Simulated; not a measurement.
# Os3Ga8, a composed functional: a self-consistent calculation at fixed positions

Program: an electronic-structure code (development build), plane waves with its own PAW datasets. The cell is a crystal's, with a point defect. It was generated, and needn't be a real material.

## Input

Lengths are in Å, energies in eV and positions fractional. Keys for the starting density, mixing and convergence are left out.

```yaml
crystal:
  lattice:
    - [-4.020869, 4.820023, 4.497575]
    - [0.019001, -2.347087, 4.447281]
    - [4.065053, 2.403633, 0.048546]
  atoms:
    - { symbol: Os, position: [0.003382, 0.991737, 0.990732] }
    - { symbol: Os, position: [0.497893, 0.518198, 0.501782] }
    - { symbol: Os, position: [0.116269, 0.355941, 0.606473] }
    - { symbol: Ga, position: [0.336028, 0.665298, 0.007861] }
    - { symbol: Ga, position: [0.841777, 0.14958, 0.495059] }
    - { symbol: Ga, position: [0.15687, 0.833828, 0.504324] }
    - { symbol: Ga, position: [0.667817, 0.33873, 0.995174] }
    - { symbol: Ga, position: [0.293669, 0.219668, 0.11724] }
    - { symbol: Ga, position: [0.781671, 0.720568, 0.635387] }
    - { symbol: Ga, position: [0.440839, 0.049186, 0.617291] }
    - { symbol: Ga, position: [0.955802, 0.54636, 0.126306] }
kpoints:
  mp_grid: { grid: [3, 4, 4], shift: [0.5, 0.0, 0.5] }
magnetization:
  spin_polarized: false
scf:
  occupations: { method: fermi_dirac }
  lower_state_search: "off"
hamiltonian:
  pseudopotentials: { kind: paw }
  xc: { exchange: r2scan, correlation: pbe }
basis:
  ecutwfc: 500
```

## Result

- Free energy: -64504.1176 eV per cell, -5864.0107 eV per atom (its zero depends on the PAW datasets)
- Energy extrapolated to zero smearing: -64504.0502 eV per cell
- Valence electrons: 152
- k-points at the start of the run: 24
- Spin: not polarised

Electrons near each atom are the smooth valence density's integral over a sphere (radii in Å: Os 1.40, Ga 1.40). The spheres may overlap, only waves up to 11 Å⁻¹ are summed, and the values aren't ionic charges.

| Atom | Electrons |
|---|---|
| Os 1 | 14.93 |
| Os 2 | 14.90 |
| Os 3 | 14.95 |
| Ga 4 | 12.28 |
| Ga 5 | 12.33 |
| Ga 6 | 12.52 |
| Ga 7 | 12.11 |
| Ga 8 | 12.34 |
| Ga 9 | 12.23 |
| Ga 10 | 12.30 |
| Ga 11 | 12.35 |

Long-wave Fourier components of the smooth valence density, as its integral over the cell times exp(-iG·r), in electrons:

| h k l | d, Å | Re | Im |
|---|---|---|---|
| 1 0 0 | 7.506 | 11.3 | -10.8 |
| 0 1 0 | 4.800 | -7.17 | -7.23 |
| 0 0 1 | 4.587 | -9.36 | 8.71 |
| 1 1 0 | 4.471 | 12.5 | -1.86 |
| 1 0 -1 | 4.059 | 10.5 | 0.93 |
| 1 0 1 | 3.784 | -0.24 | -7.46 |
| 2 0 0 | 3.753 | 3.48 | 10.4 |
| 1 -1 0 | 3.720 | 7.01 | -8.06 |
| 0 1 -1 | 3.717 | -1.02 | -10.9 |
| 1 1 -1 | 3.665 | 5.83 | 8.94 |
| 2 1 0 | 3.294 | -6.58 | 8.41 |
| 1 -1 1 | 3.074 | -5.94 | -6.77 |
| 2 0 -1 | 3.023 | -8.89 | 7.63 |
| 0 1 1 | 3.022 | -11.1 | 2.68 |

This state isn't known to be the ground state.
